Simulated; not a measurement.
# Sc3GeB, PBE: a self-consistent calculation at fixed positions

Program: an electronic-structure code (development build), plane waves with its own PAW datasets. The cell is a known structure type with other elements put in, then strained and with its atoms displaced. It was generated, and needn't be a real material.

## Input

Lengths are in Å, energies in eV and positions fractional. Keys for the starting density, mixing and convergence are left out.

```yaml
crystal:
  lattice:
    - [4.469047, -0.001897, 0.004512]
    - [-0.001897, 4.673614, 0.002801]
    - [0.004512, 0.002801, 4.490915]
  atoms:
    - { symbol: Sc, position: [0.947022, 0.478003, 0.462293] }
    - { symbol: Sc, position: [0.526503, 0.008118, 0.527703] }
    - { symbol: Sc, position: [0.473803, 0.529591, 0.006667] }
    - { symbol: Ge, position: [0.999404, 0.0096, 0.989359] }
    - { symbol: B, position: [0.513203, 0.508072, 0.472871] }
kpoints:
  mp_grid: { grid: [4, 4, 4], shift: [0.0, 0.5, 0.5] }
magnetization:
  spin_polarized: false
scf:
  occupations: { method: fermi_dirac }
  lower_state_search: "off"
hamiltonian:
  pseudopotentials: { kind: paw }
  xc: pbe
basis:
  ecutwfc: 420
```

## Result

- Free energy: -10859.9683 eV per cell, -2171.9937 eV per atom (its zero depends on the PAW datasets)
- Energy extrapolated to zero smearing: -10859.9491 eV per cell
- Valence electrons: 50
- k-points at the start of the run: 32
- Spin: not polarised

Electrons near each atom are the smooth valence density's integral over a sphere (radii in Å: Sc 1.40, Ge 1.40, B 1.15). The spheres may overlap, only waves up to 11 Å⁻¹ are summed, and the values aren't ionic charges.

| Atom | Electrons |
|---|---|
| Sc 1 | 9.88 |
| Sc 2 | 9.62 |
| Sc 3 | 9.73 |
| Ge 4 | 12.82 |
| B 5 | 3.20 |

Long-wave Fourier components of the smooth valence density, as its integral over the cell times exp(-iG·r), in electrons:

| h k l | d, Å | Re | Im |
|---|---|---|---|
| 0 1 0 | 4.674 | 1.14 | -0.63 |
| 0 0 1 | 4.491 | 1.36 | -0.51 |
| 1 0 0 | 4.469 | 0.81 | 3.01 |
| 0 1 1 | 3.240 | 5.12 | 5.79 |
| 0 1 -1 | 3.236 | 5.22 | -2.22 |
| 1 -1 0 | 3.231 | 4.95 | 2.32 |
| 1 1 0 | 3.229 | 6.08 | -2.60 |
| 1 0 1 | 3.171 | 5.79 | -5.74 |
| 1 0 -1 | 3.165 | 5.21 | -3.06 |
| 1 1 1 | 2.624 | 22.7 | 1.24 |
| 1 -1 1 | 2.624 | 23.4 | 3.46 |
| 1 -1 -1 | 2.622 | 24.1 | 2.50 |
| 1 1 -1 | 2.619 | 24.3 | 0.48 |
| 0 2 0 | 2.337 | 23.3 | -2.01 |

This state isn't known to be the ground state.
